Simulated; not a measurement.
# Be5Sb, r2SCAN: a self-consistent calculation at fixed positions

Program: an electronic-structure code (development build), plane waves with its own PAW datasets. The cell is a crystal's, with a point defect. It was generated, and needn't be a real material.

## Input

Lengths are in Å, energies in eV and positions fractional. Keys for the starting density, mixing and convergence are left out.

```yaml
crystal:
  lattice:
    - [0.001473, 3.087186, 3.099418]
    - [3.120283, -0.006761, 3.107652]
    - [3.121321, 3.096459, -0.007799]
  atoms:
    - { symbol: Be, position: [0.618255, 0.625556, 0.632914] }
    - { symbol: Be, position: [0.102292, 0.649319, 0.63456] }
    - { symbol: Sb, position: [0.612749, 0.644385, 0.117058] }
    - { symbol: Be, position: [0.608777, 0.150713, 0.625852] }
    - { symbol: Be, position: [0.005098, 0.003231, 0.003617] }
    - { symbol: Be, position: [0.23881, 0.246036, 0.262714] }
kpoints:
  mp_grid: { grid: [5, 5, 5], shift: [0.0, 0.0, 0.0] }
magnetization:
  spin_polarized: false
scf:
  occupations: { method: tetrahedron }
  lower_state_search: "off"
hamiltonian:
  pseudopotentials: { kind: paw }
  xc: r2scan
basis:
  ecutwfc: 500
```

## Result

- Free energy: -6959.3504 eV per cell, -1159.8917 eV per atom (its zero depends on the PAW datasets)
- Valence electrons: 25
- k-points at the start of the run: 63
- Spin: not polarised

Electrons near each atom are the smooth valence density's integral over a sphere (radii in Å: Be 1.31, Sb 1.40). The spheres may overlap, only waves up to 11 Å⁻¹ are summed, and the values aren't ionic charges.

| Atom | Electrons |
|---|---|
| Be 1 | 2.61 |
| Be 2 | 2.62 |
| Sb 3 | 13.98 |
| Be 4 | 2.60 |
| Be 5 | 1.89 |
| Be 6 | 1.87 |

Long-wave Fourier components of the smooth valence density, as its integral over the cell times exp(-iG·r), in electrons:

| h k l | d, Å | Re | Im |
|---|---|---|---|
| 0 0 1 | 3.595 | 6.39 | -5.59 |
| 0 1 0 | 3.594 | -6.03 | 7.77 |
| 1 1 1 | 3.583 | -7.02 | -6.97 |
| 1 0 0 | 3.581 | -7.42 | 6.36 |
| 0 1 1 | 3.120 | 0.58 | 8.47 |
| 1 1 0 | 3.107 | -0.33 | -8.55 |
| 1 0 1 | 3.095 | -1.16 | 8.34 |
| 1 2 1 | 2.202 | 6.61 | -0.75 |
| 1 0 -1 | 2.202 | -6.26 | -0.19 |
| 0 1 -1 | 2.199 | -6.15 | 1.19 |
| 1 1 2 | 2.198 | -6.24 | -0.41 |
| 1 -1 0 | 2.196 | 6.52 | 1.18 |
| 2 1 1 | 2.187 | 6.56 | 0.50 |
| 0 1 2 | 1.881 | 3.84 | 3.67 |

This state isn't known to be the ground state.
